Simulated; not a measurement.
# F6KMnAg2, r2SCAN with spin-orbit coupling: a self-consistent calculation at fixed positions

Program: an electronic-structure code (development build), plane waves with its own PAW datasets. The cell is a known structure type with other elements put in, at an estimated volume. It was generated, and needn't be a real material.

## Input

Lengths are in Å, energies in eV and positions fractional. Keys for the starting density, mixing and convergence are left out.

```yaml
crystal:
  lattice:
    - [0.0, 4.040663, 4.040663]
    - [4.040663, 0.0, 4.040663]
    - [4.040663, 4.040663, 0.0]
  atoms:
    - { symbol: F, position: [0.785, 0.215, 0.215] }
    - { symbol: F, position: [0.215, 0.785, 0.215] }
    - { symbol: F, position: [0.215, 0.785, 0.785] }
    - { symbol: F, position: [0.785, 0.215, 0.785] }
    - { symbol: F, position: [0.215, 0.215, 0.785] }
    - { symbol: F, position: [0.785, 0.785, 0.215] }
    - { symbol: K, position: [0.5, 0.5, 0.5] }
    - { symbol: Mn, position: [0.0, 0.0, 0.0] }
    - { symbol: Ag, position: [0.25, 0.25, 0.25] }
    - { symbol: Ag, position: [0.75, 0.75, 0.75] }
kpoints:
  mp_grid: { grid: [4, 4, 4], shift: [0.0, 0.0, 0.0] }
magnetization:
  noncollinear: true
  spin_orbit: true
scf:
  occupations: { method: fermi_dirac }
hamiltonian:
  pseudopotentials: { kind: paw_fr }
  xc: r2scan
basis:
  ecutwfc: 500
```

## Result

- Free energy: -25495.6597 eV per cell, -2549.5660 eV per atom (its zero depends on the PAW datasets)
- Energy extrapolated to zero smearing: -25495.4841 eV per cell
- Valence electrons: 104
- k-points at the start of the run: 8
- Spin: spinor wavefunctions, with every site's spin moment under 0.01 μB

Electrons near each atom are the smooth valence density's integral over a sphere (radii in Å: F 0.96, K 1.40, Mn 1.40, Ag 1.40). The spheres may overlap, only waves up to 11 Å⁻¹ are summed, and the values aren't ionic charges.

| Atom | Electrons |
|---|---|
| F 1 | 6.81 |
| F 2 | 6.81 |
| F 3 | 6.81 |
| F 4 | 6.81 |
| F 5 | 6.81 |
| F 6 | 6.81 |
| K 7 | 8.15 |
| Mn 8 | 18.15 |
| Ag 9 | 17.69 |
| Ag 10 | 17.69 |

Long-wave Fourier components of the smooth valence density, as its integral over the cell times exp(-iG·r), in electrons:

| h k l | d, Å | Re | Im |
|---|---|---|---|
| 0 0 1 | 4.666 | 13.9 | 0.00 |
| 0 1 0 | 4.666 | 13.9 | 0.00 |
| 1 0 0 | 4.666 | 13.9 | 0.00 |
| 1 1 1 | 4.666 | 13.9 | 0.00 |
| 0 1 1 | 4.041 | 1.85 | 0.00 |
| 1 0 1 | 4.041 | 1.85 | 0.00 |
| 1 1 0 | 4.041 | 1.85 | 0.00 |
| 0 1 -1 | 2.857 | 30.6 | 0.00 |
| 1 0 -1 | 2.857 | 30.6 | 0.00 |
| 1 1 2 | 2.857 | 30.6 | 0.00 |
| 1 2 1 | 2.857 | 30.6 | 0.00 |
| 1 -1 0 | 2.857 | 30.6 | 0.00 |
| 2 1 1 | 2.857 | 30.6 | 0.00 |
| 0 1 2 | 2.437 | 3.16 | 0.00 |

A later search on this cell and these settings reached a state 170 meV per atom lower, so the state above isn't the ground state.
